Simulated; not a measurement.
# Si3BN6Na2, r2SCAN: a self-consistent calculation at fixed positions

Program: an electronic-structure code (development build), plane waves with its own PAW datasets. The cell is a crystal's, with a point defect. It was generated, and needn't be a real material.

## Input

Lengths are in Å, energies in eV and positions fractional. Keys for the starting density, mixing and convergence are left out.

```yaml
crystal:
  lattice:
    - [4.797905, 2.720342, -0.16298]
    - [4.797648, -2.719899, -0.07545]
    - [0.122841, 0.077603, -4.873175]
  atoms:
    - { symbol: Si, position: [0.024935, 0.317666, 0.999377] }
    - { symbol: Si, position: [0.970831, 0.674956, 0.495857] }
    - { symbol: Si, position: [0.683052, 0.979737, 0.997053] }
    - { symbol: B, position: [0.325063, 0.02092, 0.502553] }
    - { symbol: "N", position: [0.080863, 0.369987, 0.63155] }
    - { symbol: "N", position: [0.921181, 0.628174, 0.12637] }
    - { symbol: "N", position: [0.630159, 0.927026, 0.624477] }
    - { symbol: "N", position: [0.374275, 0.077043, 0.128619] }
    - { symbol: "N", position: [0.191643, 0.819483, 0.521745] }
    - { symbol: "N", position: [0.801081, 0.197306, 0.028417] }
    - { symbol: Na, position: [0.339109, 0.660093, 0.026541] }
    - { symbol: Na, position: [0.654977, 0.342944, 0.515246] }
kpoints:
  mp_grid: { grid: [4, 4, 4], shift: [0.5, 0.0, 0.0] }
magnetization:
  spin_polarized: false
scf:
  occupations: { method: fermi_dirac }
  lower_state_search: "off"
hamiltonian:
  pseudopotentials: { kind: paw }
  xc: r2scan
total_charge: 2
basis:
  ecutwfc: 500
```

## Result

- Free energy: -7381.6018 eV per cell, -615.1335 eV per atom (its zero depends on the PAW datasets)
- Energy extrapolated to zero smearing: -7381.4810 eV per cell
- Valence electrons: 61
- k-points at the start of the run: 32
- Spin: not polarised

Electrons near each atom are the smooth valence density's integral over a sphere (radii in Å: Si 1.40, B 1.15, N 1.02, Na 1.40). The spheres may overlap, only waves up to 11 Å⁻¹ are summed, and the values aren't ionic charges.

| Atom | Electrons |
|---|---|
| Si 1 | 5.53 |
| Si 2 | 5.46 |
| Si 3 | 5.66 |
| B 4 | 3.01 |
| N 5 | 5.11 |
| N 6 | 5.21 |
| N 7 | 5.02 |
| N 8 | 5.09 |
| N 9 | 4.80 |
| N 10 | 5.11 |
| Na 11 | 8.34 |
| Na 12 | 8.33 |

Long-wave Fourier components of the smooth valence density, as its integral over the cell times exp(-iG·r), in electrons:

| h k l | d, Å | Re | Im |
|---|---|---|---|
| 0 0 1 | 4.867 | 0.29 | -0.73 |
| 1 1 0 | 4.793 | 2.83 | 0.29 |
| 0 1 0 | 4.732 | -1.18 | -0.33 |
| 1 0 0 | 4.728 | -1.35 | 0.35 |
| 1 1 1 | 3.504 | 0.09 | -0.40 |
| 1 0 1 | 3.484 | -1.41 | -3.57 |
| 0 1 -1 | 3.398 | -2.44 | 3.98 |
| 0 1 1 | 3.387 | 1.67 | 4.43 |
| 1 1 -1 | 3.333 | 0.13 | 0.87 |
| 1 0 -1 | 3.305 | 1.96 | -4.39 |
| 1 2 0 | 2.756 | -9.49 | -0.28 |
| 2 1 0 | 2.754 | -10.6 | 0.05 |
| 1 -1 0 | 2.719 | -14.4 | -0.68 |
| 2 1 1 | 2.460 | 3.00 | -3.62 |

This state isn't known to be the ground state.
